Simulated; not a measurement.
# LaSi6, PBE: a self-consistent calculation at fixed positions

Program: an electronic-structure code (development build), plane waves with its own PAW datasets. The cell is a known structure type with other elements put in, then strained and with its atoms displaced. It was generated, and needn't be a real material.

## Input

Lengths are in Å, energies in eV and positions fractional. Keys for the starting density, mixing and convergence are left out.

```yaml
crystal:
  lattice:
    - [5.069338, 0.065533, 0.002648]
    - [0.065533, 5.048304, 0.104215]
    - [0.002648, 0.104215, 5.007778]
  atoms:
    - { symbol: La, position: [0.012653, 0.026883, 0.945044] }
    - { symbol: Si, position: [0.483994, 0.48449, 0.199712] }
    - { symbol: Si, position: [0.442295, 0.434325, 0.771679] }
    - { symbol: Si, position: [0.204353, 0.500816, 0.515859] }
    - { symbol: Si, position: [0.806862, 0.451834, 0.509995] }
    - { symbol: Si, position: [0.525059, 0.194406, 0.534907] }
    - { symbol: Si, position: [0.51682, 0.782566, 0.570982] }
kpoints:
  mp_grid: { grid: [4, 4, 4], shift: [0.0, 0.5, 0.0] }
magnetization:
  spin_polarized: false
scf:
  occupations: { method: fermi_dirac }
  lower_state_search: "off"
hamiltonian:
  pseudopotentials: { kind: paw }
  xc: pbe
basis:
  ecutwfc: 420
```

## Result

- Free energy: -10050.1997 eV per cell, -1435.7428 eV per atom (its zero depends on the PAW datasets)
- Energy extrapolated to zero smearing: -10050.1306 eV per cell
- Valence electrons: 35
- k-points at the start of the run: 32
- Spin: not polarised

Electrons near each atom are the smooth valence density's integral over a sphere (radii in Å: La 1.40, Si 1.40). The spheres may overlap, only waves up to 11 Å⁻¹ are summed, and the values aren't ionic charges.

| Atom | Electrons |
|---|---|
| La 1 | 8.16 |
| Si 2 | 4.17 |
| Si 3 | 5.43 |
| Si 4 | 4.98 |
| Si 5 | 4.58 |
| Si 6 | 5.15 |
| Si 7 | 4.40 |

Long-wave Fourier components of the smooth valence density, as its integral over the cell times exp(-iG·r), in electrons:

| h k l | d, Å | Re | Im |
|---|---|---|---|
| 1 0 0 | 5.068 | -1.34 | -1.19 |
| 0 1 0 | 5.044 | -1.51 | -3.29 |
| 0 0 1 | 5.005 | -2.15 | 4.85 |
| 0 1 1 | 3.628 | 7.16 | 1.42 |
| 1 1 0 | 3.622 | 6.55 | 0.32 |
| 1 0 1 | 3.561 | 6.71 | -0.17 |
| 1 0 -1 | 3.561 | 5.65 | -1.64 |
| 1 -1 0 | 3.530 | 5.92 | 0.89 |
| 0 1 -1 | 3.481 | 5.73 | -2.07 |
| 1 1 1 | 2.977 | 4.52 | -0.05 |
| 1 -1 -1 | 2.924 | 5.80 | -1.08 |
| 1 1 -1 | 2.893 | 4.49 | -1.73 |
| 1 -1 1 | 2.846 | 4.67 | 1.31 |
| 2 0 0 | 2.534 | 4.28 | -0.09 |

This state isn't known to be the ground state.
